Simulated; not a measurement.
# TlO2Cr, a composed functional: a self-consistent calculation at fixed positions

Program: an electronic-structure code (development build), plane waves with its own PAW datasets. The cell is a known structure type with other elements put in, at an estimated volume. It was generated, and needn't be a real material.

## Input

Lengths are in Å, energies in eV and positions fractional. Keys for the starting density, mixing and convergence are left out.

```yaml
crystal:
  lattice:
    - [3.12777522, 0.0, 0.0]
    - [-1.56388711, 2.70873475, 0.0]
    - [-1.56388711, 0.90290858, 6.45947434]
  atoms:
    - { symbol: Tl, position: [0.1667, 0.8333, 0.5001] }
    - { symbol: O, position: [0.39, 0.61, 0.17] }
    - { symbol: Cr, position: [0.0, 0.0, 0.0], spin: 3.0 }
    - { symbol: O, position: [0.61, 0.39, 0.83] }
kpoints:
  mp_grid: { grid: [4, 4, 2], shift: [0, 0, 0] }
magnetization:
  spin_polarized: true
scf:
  occupations: { method: fermi_dirac, width: 0.1389 }
hamiltonian:
  pseudopotentials: { kind: paw }
  xc:
    exchange: pbe
    correlation: pbe
    exx: { coeff: 0.247, omega: 0.265 }
basis:
  ecutwfc: 420
```

## Result

The hybrid ran on the mesh above. Its free energy and density were then corrected to a 7×7×3 mesh, by adding the change that a PBE run showed between the two meshes.

- Free energy: -15959.3471 eV per cell, -3989.8368 eV per atom (its zero depends on the PAW datasets)
- Valence electrons: 39
- k-points at the start of the run: 14
- Spin: collinear
- Total spin moment of the cell: about 3.0 μB

Electrons near each atom are the smooth valence density's integral over a sphere (radii in Å: Tl 1.40, O 0.95, Cr 1.40). The spheres may overlap, only waves up to 11 Å⁻¹ are summed, and the values aren't ionic charges. The spin moments are the program's own, from other spheres that don't overlap.

| Atom | Electrons | Spin moment, μB |
|---|---|---|
| Tl 1 | 11.23 | 0.00 |
| O 2 | 5.66 | -0.04 |
| Cr 3 | 13.32 | 2.63 |
| O 4 | 5.66 | -0.03 |

Long-wave Fourier components of the smooth valence density, as its integral over the cell times exp(-iG·r), in electrons:

| h k l | d, Å | Re | Im |
|---|---|---|---|
| 0 0 1 | 6.460 | 7.00 | 0.00 |
| 0 0 2 | 3.230 | 12.0 | -0.01 |
| 1 0 0 | 2.683 | 5.18 | -5.28 |
| 0 1 0 | 2.683 | 5.18 | 5.28 |
| 1 -1 -1 | 2.683 | 5.18 | 5.28 |
| 0 1 1 | 2.609 | 6.98 | -5.10 |
| 1 0 -1 | 2.609 | 6.98 | 5.10 |
| 1 -1 0 | 2.609 | 6.98 | -5.10 |
| 1 0 1 | 2.364 | -1.67 | 4.45 |
| 0 1 -1 | 2.364 | -1.67 | -4.45 |
| 1 -1 -2 | 2.364 | -1.67 | -4.45 |
| 0 1 2 | 2.220 | 16.2 | 4.03 |
| 1 -1 1 | 2.220 | 16.2 | 4.03 |
| 1 0 -2 | 2.220 | 16.2 | -4.03 |

This state isn't known to be the ground state.
